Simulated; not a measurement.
# NiZr, r2SCAN: a self-consistent calculation at fixed positions

Program: an electronic-structure code (development build), plane waves with its own PAW datasets. The cell is a known structure type with other elements put in, at an estimated volume. It was generated, and needn't be a real material.

## Input

Lengths are in Å, energies in eV and positions fractional. Keys for the starting density, mixing and convergence are left out.

```yaml
crystal:
  lattice:
    - [3.179191, 0.0, 0.0]
    - [0.0, 3.179191, 0.0]
    - [0.0, 0.0, 3.179191]
  atoms:
    - { symbol: Ni, position: [0.0, 0.0, 0.0] }
    - { symbol: Zr, position: [0.5, 0.5, 0.5] }
kpoints:
  mp_grid: { grid: [6, 6, 6], shift: [0.0, 0.0, 0.0] }
magnetization:
  spin_polarized: false
scf:
  occupations: { method: gaussian, width: 0.0203 }
  lower_state_search: "off"
hamiltonian:
  pseudopotentials: { kind: paw }
  xc: r2scan
basis:
  ecutwfc: 500
```

## Result

- Free energy: -10040.9133 eV per cell, -5020.4567 eV per atom (its zero depends on the PAW datasets)
- Energy extrapolated to zero smearing: -10040.9128 eV per cell
- Valence electrons: 30
- k-points at the start of the run: 20
- Spin: not polarised

Electrons near each atom are the smooth valence density's integral over a sphere (radii in Å: Ni 1.38, Zr 1.40). The spheres may overlap, only waves up to 11 Å⁻¹ are summed, and the values aren't ionic charges.

| Atom | Electrons |
|---|---|
| Ni 1 | 17.85 |
| Zr 2 | 10.09 |

Long-wave Fourier components of the smooth valence density, as the integral over the cell of the density times exp(-iG·r), in electrons:

| h k l | d, Å | Re | Im |
|---|---|---|---|
| 0 0 1 | 3.179 | 7.76 | 0.00 |
| 0 1 0 | 3.179 | 7.76 | 0.00 |
| 1 0 0 | 3.179 | 7.76 | 0.00 |
| 0 1 1 | 2.248 | 15.3 | 0.00 |
| 0 1 -1 | 2.248 | 15.3 | 0.00 |
| 1 0 1 | 2.248 | 15.3 | 0.00 |
| 1 0 -1 | 2.248 | 15.3 | 0.00 |
| 1 1 0 | 2.248 | 15.3 | 0.00 |
| 1 -1 0 | 2.248 | 15.3 | 0.00 |
| 1 1 1 | 1.835 | 6.97 | 0.00 |
| 1 1 -1 | 1.835 | 6.97 | 0.00 |
| 1 -1 1 | 1.835 | 6.97 | 0.00 |
| 1 -1 -1 | 1.835 | 6.97 | 0.00 |
| 0 0 2 | 1.590 | 10.1 | 0.00 |

This state isn't known to be the ground state. Spin polarisation was switched off, and a magnetic state may lie much lower.
